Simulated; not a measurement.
# SmTe, r2SCAN +U with spin-orbit coupling: a self-consistent calculation at fixed positions

Program: an electronic-structure code (development build), plane waves with its own PAW datasets. The cell is a known structure type with other elements put in, at an estimated volume. It was generated, and needn't be a real material.

## Input

Lengths are in Å, energies in eV and positions fractional. Keys for the starting density, mixing and convergence are left out.

```yaml
crystal:
  lattice:
    - [0.0, 3.36397152, 3.36397152]
    - [3.36397152, 0.0, 3.36397152]
    - [3.36397152, 3.36397152, 0.0]
  atoms:
    - { symbol: Sm, position: [0.0, 0.0, 0.0] }
    - { symbol: Te, position: [0.5, 0.5, 0.5] }
kpoints:
  mp_grid: { grid: [5, 5, 5], shift: [0.0, 0.0, 0.0] }
magnetization:
  noncollinear: true
  spin_orbit: true
scf:
  occupations: { method: fermi_dirac, width: 0.012 }
hamiltonian:
  pseudopotentials: { kind: paw_fr }
  xc: r2scan
  hubbard:
    projectors: all-electron-ortho-atomic
    sites: [{ species: Sm, l: f, u_eff: 4.4 }]
basis:
  ecutwfc: 500
```

## Result

- Free energy: -15222.5886 eV per cell, -7611.2943 eV per atom (its zero depends on the PAW datasets)
- Energy extrapolated to zero smearing: -15222.5886 eV per cell
- Valence electrons: 32
- k-points at the start of the run: 63 (the crystal's symmetry wasn't imposed)
- Spin: spinor wavefunctions, with every site's spin moment under 0.01 μB

Electrons near each atom are the smooth valence density's integral over a sphere (radii in Å: Sm 1.40, Te 1.40). The spheres may overlap, only waves up to 11 Å⁻¹ are summed, and the values aren't ionic charges.

| Atom | Electrons |
|---|---|
| Sm 1 | 13.72 |
| Te 2 | 14.22 |

Eigenvalues of the Hubbard occupation matrices (spin and orbital together):

- Sm 1 4f: 0.00 0.00 0.00 0.00 0.00 0.00 0.00 0.00 0.98 0.98 0.99 0.99 0.99 0.99

Long-wave Fourier components of the smooth valence density, as its integral over the cell times exp(-iG·r), in electrons:

| h k l | d, Å | Re | Im |
|---|---|---|---|
| 0 0 1 | 3.884 | -0.73 | 0.00 |
| 0 1 0 | 3.884 | -0.72 | 0.00 |
| 1 0 0 | 3.884 | -0.73 | 0.00 |
| 1 1 1 | 3.884 | -0.72 | 0.00 |
| 0 1 1 | 3.364 | 20.1 | 0.00 |
| 1 0 1 | 3.364 | 20.1 | 0.00 |
| 1 1 0 | 3.364 | 20.1 | 0.00 |
| 0 1 -1 | 2.379 | 14.3 | 0.00 |
| 1 0 -1 | 2.379 | 14.3 | 0.00 |
| 1 1 2 | 2.379 | 14.3 | 0.00 |
| 1 2 1 | 2.379 | 14.3 | 0.00 |
| 1 -1 0 | 2.379 | 14.3 | 0.00 |
| 2 1 1 | 2.379 | 14.3 | 0.00 |
| 0 1 2 | 2.029 | -0.55 | 0.00 |

A later search on this cell and these settings reached a lower state, so the state above isn't the ground state. An open f shell has many self-consistent states, and a run often ends in a higher one.
